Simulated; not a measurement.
# K2Sm2S4, r2SCAN: a self-consistent calculation at fixed positions

Program: an electronic-structure code (development build), plane waves with its own PAW datasets. The cell is strained, with displaced atoms. It was generated, and needn't be a real material.

## Input

Lengths are in Å, energies in eV and positions fractional. Keys for the starting density, mixing and convergence are left out.

```yaml
crystal:
  lattice:
    - [6.135934, 3.435968, -0.049499]
    - [-2.113536, 3.554136, -0.006695]
    - [-0.003811, -2.385324, 7.265299]
  atoms:
    - { symbol: K, position: [0.009025, 0.972941, 0.990964] }
    - { symbol: K, position: [0.474978, 0.541343, 0.991196] }
    - { symbol: Sm, position: [0.275467, 0.762965, 0.483867] }
    - { symbol: Sm, position: [0.749525, 0.280077, 0.490948] }
    - { symbol: S, position: [0.160138, 0.356767, 0.731903] }
    - { symbol: S, position: [0.606838, 0.868207, 0.69556] }
    - { symbol: S, position: [0.341082, 0.16809, 0.256448] }
    - { symbol: S, position: [0.889687, 0.654086, 0.286909] }
kpoints:
  mp_grid: { grid: [3, 5, 3], shift: [0.0, 0.0, 0.0] }
magnetization:
  spin_polarized: true
scf:
  occupations: { method: fermi_dirac }
hamiltonian:
  pseudopotentials: { kind: paw }
  xc: r2scan
basis:
  ecutwfc: 500
```

## Result

- Free energy: -23239.5801 eV per cell, -2904.9475 eV per atom (its zero depends on the PAW datasets)
- Energy extrapolated to zero smearing: -23239.5559 eV per cell
- Valence electrons: 74
- k-points at the start of the run: 23
- Spin: collinear
- Total spin moment of the cell: about 10.0 μB

Electrons near each atom are the smooth valence density's integral over a sphere (radii in Å: K 1.40, Sm 1.40, S 1.32). The spheres may overlap, only waves up to 11 Å⁻¹ are summed, and the values aren't ionic charges. The spin moments are the program's own, from other spheres that don't overlap.

| Atom | Electrons | Spin moment, μB |
|---|---|---|
| K 1 | 7.89 | -0.01 |
| K 2 | 7.92 | 0.00 |
| Sm 3 | 13.65 | 5.09 |
| Sm 4 | 13.55 | 5.22 |
| S 5 | 5.34 | -0.12 |
| S 6 | 5.44 | -0.10 |
| S 7 | 5.42 | -0.09 |
| S 8 | 5.37 | -0.13 |

Long-wave Fourier components of the smooth valence density, as its integral over the cell times exp(-iG·r), in electrons:

| h k l | d, Å | Re | Im |
|---|---|---|---|
| 0 0 1 | 7.253 | -15.9 | -1.50 |
| 1 0 0 | 6.924 | -2.22 | -3.83 |
| 1 0 -1 | 5.507 | 2.61 | -1.06 |
| 1 0 1 | 4.625 | 1.96 | -4.24 |
| 0 1 -1 | 3.979 | 0.68 | 0.91 |
| 0 1 0 | 3.972 | -1.12 | 2.44 |
| 0 0 2 | 3.627 | 18.7 | 3.32 |
| 1 -1 0 | 3.558 | -5.83 | 0.15 |
| 1 1 -1 | 3.484 | -6.18 | 4.94 |
| 1 0 -2 | 3.469 | -2.68 | -0.89 |
| 2 0 0 | 3.462 | -9.37 | 4.20 |
| 1 -1 1 | 3.417 | 17.1 | 2.65 |
| 2 0 -1 | 3.358 | 17.0 | -3.47 |
| 1 1 0 | 3.342 | 17.0 | -3.10 |

This state isn't known to be the ground state. An open f shell has many self-consistent states, and a run often ends in a higher one.
